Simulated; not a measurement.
# Ca2Mg4Bi4, a composed functional: a self-consistent calculation at fixed positions

Program: an electronic-structure code (development build), plane waves with its own PAW datasets. The cell is a known structure type with other elements put in, at an estimated volume, with no exact symmetry. It was generated, and needn't be a real material.

## Input

Lengths are in Å, energies in eV and positions fractional. Keys for the starting density, mixing and convergence are left out.

```yaml
crystal:
  lattice:
    - [7.446985, 4.22040112, 0.04026765]
    - [-2.49241932, 4.23787812, -0.01158036]
    - [5.01169288, -0.00615416, 7.99202227]
  atoms:
    - { symbol: Ca, position: [0.992766, 0.994412, 0.003155] }
    - { symbol: Ca, position: [0.493664, 0.498888, 0.008071] }
    - { symbol: Mg, position: [0.349357, 0.323028, 0.637313] }
    - { symbol: Mg, position: [0.849037, 0.809077, 0.638574] }
    - { symbol: Mg, position: [0.159269, 0.177225, 0.36493] }
    - { symbol: Mg, position: [0.639253, 0.693678, 0.383669] }
    - { symbol: Bi, position: [0.041635, 0.605833, 0.247491] }
    - { symbol: Bi, position: [0.54705, 0.116917, 0.243549] }
    - { symbol: Bi, position: [0.4469, 0.833819, 0.763682] }
    - { symbol: Bi, position: [0.949711, 0.368413, 0.76325] }
kpoints:
  mp_grid: { grid: [3, 4, 3], shift: [0.5, 0.5, 0.5] }
magnetization:
  spin_polarized: false
scf:
  occupations: { method: fermi_dirac, width: 0.0148 }
  lower_state_search: "off"
hamiltonian:
  pseudopotentials: { kind: paw }
  xc: { exchange: r2scan, correlation: pbesol }
basis:
  ecutwfc: 500
```

## Result

- Free energy: -61073.8487 eV per cell, -6107.3849 eV per atom (its zero depends on the PAW datasets)
- Energy extrapolated to zero smearing: -61073.8487 eV per cell
- Valence electrons: 120
- k-points at the start of the run: 18
- Spin: not polarised

Electrons near each atom are the smooth valence density's integral over a sphere (radii in Å: Ca 1.40, Mg 1.40, Bi 1.40). The spheres may overlap, only waves up to 11 Å⁻¹ are summed, and the values aren't ionic charges.

| Atom | Electrons |
|---|---|
| Ca 1 | 8.26 |
| Ca 2 | 8.26 |
| Mg 3 | 8.75 |
| Mg 4 | 8.71 |
| Mg 5 | 8.72 |
| Mg 6 | 8.72 |
| Bi 7 | 13.00 |
| Bi 8 | 13.01 |
| Bi 9 | 13.03 |
| Bi 10 | 13.00 |

Long-wave Fourier components of the smooth valence density, as its integral over the cell times exp(-iG·r), in electrons:

| h k l | d, Å | Re | Im |
|---|---|---|---|
| 0 0 1 | 7.966 | -4.29 | 0.27 |
| 1 0 1 | 7.569 | 0.32 | 0.46 |
| 1 0 0 | 7.510 | -0.72 | -0.41 |
| 0 1 -1 | 4.703 | 2.96 | 1.72 |
| 0 1 0 | 4.691 | -2.41 | 1.71 |
| 1 0 2 | 4.532 | -0.58 | 1.45 |
| 1 0 -1 | 4.494 | 1.24 | -0.36 |
| 1 -1 1 | 4.293 | -25.3 | 3.27 |
| 2 0 1 | 4.279 | -24.3 | 0.72 |
| 1 1 0 | 4.234 | -20.8 | -1.69 |
| 0 0 2 | 3.983 | -30.1 | 1.46 |
| 1 -1 2 | 3.793 | 35.5 | -4.78 |
| 2 0 2 | 3.784 | 8.01 | -1.46 |
| 1 -1 0 | 3.765 | 8.83 | 3.76 |

This state isn't known to be the ground state.
